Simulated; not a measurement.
# Bi2O4ILa, a composed functional: a self-consistent calculation at fixed positions

Program: an electronic-structure code (development build), plane waves with its own PAW datasets. The cell is a known structure type with other elements put in, at an estimated volume, with no exact symmetry. It was generated, and needn't be a real material.

## Input

Lengths are in Å, energies in eV and positions fractional. Keys for the starting density, mixing and convergence are left out.

```yaml
crystal:
  lattice:
    - [3.95887949, 0.0379915, 0.00059917]
    - [0.0379915, 3.91263873, -0.02327119]
    - [0.00145832, -0.05670086, 9.65605936]
  atoms:
    - { symbol: Bi, position: [0.500474, 0.516797, 0.73889] }
    - { symbol: Bi, position: [0.505695, 0.501003, 0.27244] }
    - { symbol: O, position: [0.506455, 0.997892, 0.85213] }
    - { symbol: O, position: [9.9e-05, 0.49663, 0.852234] }
    - { symbol: O, position: [0.483158, 0.003426, 0.133114] }
    - { symbol: O, position: [0.988192, 0.500145, 0.143129] }
    - { symbol: I, position: [0.003314, 0.999714, 0.503363] }
    - { symbol: La, position: [0.994853, 0.004708, 0.005397] }
kpoints:
  mp_grid: { grid: [5, 5, 2], shift: [0.0, 0.5, 0.5] }
magnetization:
  spin_polarized: false
scf:
  occupations: { method: fermi_dirac }
  lower_state_search: "off"
hamiltonian:
  pseudopotentials: { kind: paw }
  xc: { exchange: b88, correlation: lyp }
basis:
  ecutwfc: 420
```

## Result

- Free energy: -40931.9931 eV per cell, -5116.4991 eV per atom (its zero depends on the PAW datasets)
- Energy extrapolated to zero smearing: -40931.9930 eV per cell
- Valence electrons: 82
- k-points at the start of the run: 25
- Spin: not polarised

Electrons near each atom are the smooth valence density's integral over a sphere (radii in Å: Bi 1.40, O 0.95, I 1.40, La 1.40). The spheres may overlap, only waves up to 11 Å⁻¹ are summed, and the values aren't ionic charges.

| Atom | Electrons |
|---|---|
| Bi 1 | 12.74 |
| Bi 2 | 12.60 |
| O 3 | 5.71 |
| O 4 | 5.70 |
| O 5 | 5.69 |
| O 6 | 5.70 |
| I 7 | 15.17 |
| La 8 | 8.43 |

Long-wave Fourier components of the smooth valence density, as the integral over the cell of the density times exp(-iG·r), in electrons:

| h k l | d, Å | Re | Im |
|---|---|---|---|
| 0 0 1 | 9.656 | 5.51 | 0.59 |
| 0 0 2 | 4.828 | -5.91 | 0.21 |
| 1 0 0 | 3.958 | -1.32 | 0.36 |
| 0 1 0 | 3.912 | -1.30 | 0.79 |
| 1 0 1 | 3.663 | -4.40 | 0.13 |
| 1 0 -1 | 3.662 | -4.48 | 0.63 |
| 0 1 -1 | 3.641 | -3.03 | -0.59 |
| 0 1 1 | 3.611 | -4.92 | -0.11 |
| 0 0 3 | 3.219 | -18.0 | -1.92 |
| 1 0 2 | 3.062 | 29.2 | -2.13 |
| 1 0 -2 | 3.060 | 30.0 | 1.25 |
| 0 1 -2 | 3.057 | 30.6 | 0.93 |
| 0 1 2 | 3.022 | 30.3 | -2.80 |
| 1 1 0 | 2.810 | 10.3 | -1.92 |

This state isn't known to be the ground state.
